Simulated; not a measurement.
# Sr12Ga4N12, BLYP: a self-consistent calculation at fixed positions

Program: an electronic-structure code (development build), plane waves with its own PAW datasets. The cell is disordered. It was generated, and needn't be a real material.

## Input

Lengths are in Å, energies in eV and positions fractional. Keys for the starting density, mixing and convergence are left out.

```yaml
crystal:
  lattice:
    - [8.822793, 0.395417, 0.616422]
    - [0.268636, 7.446354, -1.903803]
    - [1.494304, -0.417083, 8.80021]
  atoms:
    - { symbol: Sr, position: [0.063492, 0.753927, 0.227246] }
    - { symbol: Sr, position: [0.690264, 0.292002, 0.736478] }
    - { symbol: Sr, position: [0.995452, 0.407925, 0.938226] }
    - { symbol: Sr, position: [0.188222, 0.994283, 0.966181] }
    - { symbol: Sr, position: [0.253286, 0.375419, 0.509157] }
    - { symbol: Sr, position: [0.048302, 0.052843, 0.603075] }
    - { symbol: Sr, position: [0.921711, 0.646097, 0.565704] }
    - { symbol: Sr, position: [0.374306, 0.785228, 0.56715] }
    - { symbol: Sr, position: [0.829307, 0.872206, 0.011021] }
    - { symbol: Sr, position: [0.382093, 0.954647, 0.258754] }
    - { symbol: Sr, position: [0.345111, 0.558433, 0.856685] }
    - { symbol: Sr, position: [0.69386, 0.948354, 0.408713] }
    - { symbol: Ga, position: [0.579389, 0.244435, 0.302627] }
    - { symbol: Ga, position: [0.654347, 0.554607, 0.341004] }
    - { symbol: Ga, position: [0.906469, 0.22444, 0.189287] }
    - { symbol: Ga, position: [0.154706, 0.343398, 0.215459] }
    - { symbol: "N", position: [0.722971, 0.59633, 0.107134] }
    - { symbol: "N", position: [0.315862, 0.140185, 0.681586] }
    - { symbol: "N", position: [0.306433, 0.293176, 0.977126] }
    - { symbol: "N", position: [0.881833, 0.306414, 0.454214] }
    - { symbol: "N", position: [0.479776, 0.839109, 0.821109] }
    - { symbol: "N", position: [0.092438, 0.627973, 0.770907] }
    - { symbol: "N", position: [0.598255, 0.974466, 0.712643] }
    - { symbol: "N", position: [0.78616, 0.981336, 0.768832] }
    - { symbol: "N", position: [0.740534, 0.262162, 0.003516] }
    - { symbol: "N", position: [0.578792, 0.99722, 0.950176] }
    - { symbol: "N", position: [0.540657, 0.758034, 0.975309] }
    - { symbol: "N", position: [0.712974, 0.635917, 0.81615] }
kpoints:
  mp_grid: { grid: [2, 3, 2], shift: [0.0, 0.0, 0.0] }
magnetization:
  spin_polarized: false
scf:
  occupations: { method: cold, width: 0.0362 }
  lower_state_search: "off"
hamiltonian:
  pseudopotentials: { kind: paw }
  xc: blyp
basis:
  ecutwfc: 420
```

## Result

- Free energy: -62454.0045 eV per cell, -2230.5002 eV per atom (its zero depends on the PAW datasets)
- Energy extrapolated to zero smearing: -62454.0027 eV per cell
- Valence electrons: 232
- k-points at the start of the run: 8
- Spin: not polarised

Electrons near each atom are the smooth valence density's integral over a sphere (radii in Å: Sr 1.40, Ga 1.40, N 1.02). The spheres may overlap, only waves up to 11 Å⁻¹ are summed, and the values aren't ionic charges.

| Atom | Electrons |
|---|---|
| Sr 1 | 8.20 |
| Sr 2 | 8.13 |
| Sr 3 | 8.18 |
| Sr 4 | 8.20 |
| Sr 5 | 8.18 |
| Sr 6 | 8.18 |
| Sr 7 | 8.14 |
| Sr 8 | 8.19 |
| Sr 9 | 8.19 |
| Sr 10 | 8.18 |
| Sr 11 | 8.19 |
| Sr 12 | 8.20 |
| Ga 13 | 12.03 |
| Ga 14 | 12.07 |
| Ga 15 | 12.14 |
| Ga 16 | 12.13 |
| N 17 | 4.46 |
| N 18 | 4.47 |
| N 19 | 4.50 |
| N 20 | 4.52 |
| N 21 | 4.60 |
| N 22 | 4.61 |
| N 23 | 4.51 |
| N 24 | 4.53 |
| N 25 | 4.39 |
| N 26 | 4.37 |
| N 27 | 4.52 |
| N 28 | 4.52 |

Long-wave Fourier components of the smooth valence density, as the integral over the cell of the density times exp(-iG·r), in electrons:

| h k l | d, Å | Re | Im |
|---|---|---|---|
| 1 0 0 | 8.529 | 1.38 | 15.0 |
| 0 0 1 | 8.272 | 8.49 | -8.62 |
| 0 1 0 | 7.307 | 2.45 | -11.5 |
| 1 0 1 | 6.909 | 13.8 | -5.53 |
| 0 1 -1 | 6.564 | 23.7 | -7.37 |
| 1 1 0 | 5.964 | -13.1 | -10.1 |
| 1 -1 1 | 5.431 | -6.64 | 8.00 |
| 1 0 -1 | 5.287 | -2.03 | 6.51 |
| 1 -1 0 | 5.210 | -8.70 | 12.8 |
| 1 1 -1 | 5.000 | 4.29 | -3.31 |
| 0 1 1 | 4.796 | -18.2 | 7.93 |
| 1 1 1 | 4.691 | -11.4 | -5.73 |
| 2 0 1 | 4.273 | -17.5 | -4.85 |
| 2 0 0 | 4.265 | -12.9 | -14.0 |

This state isn't known to be the ground state.
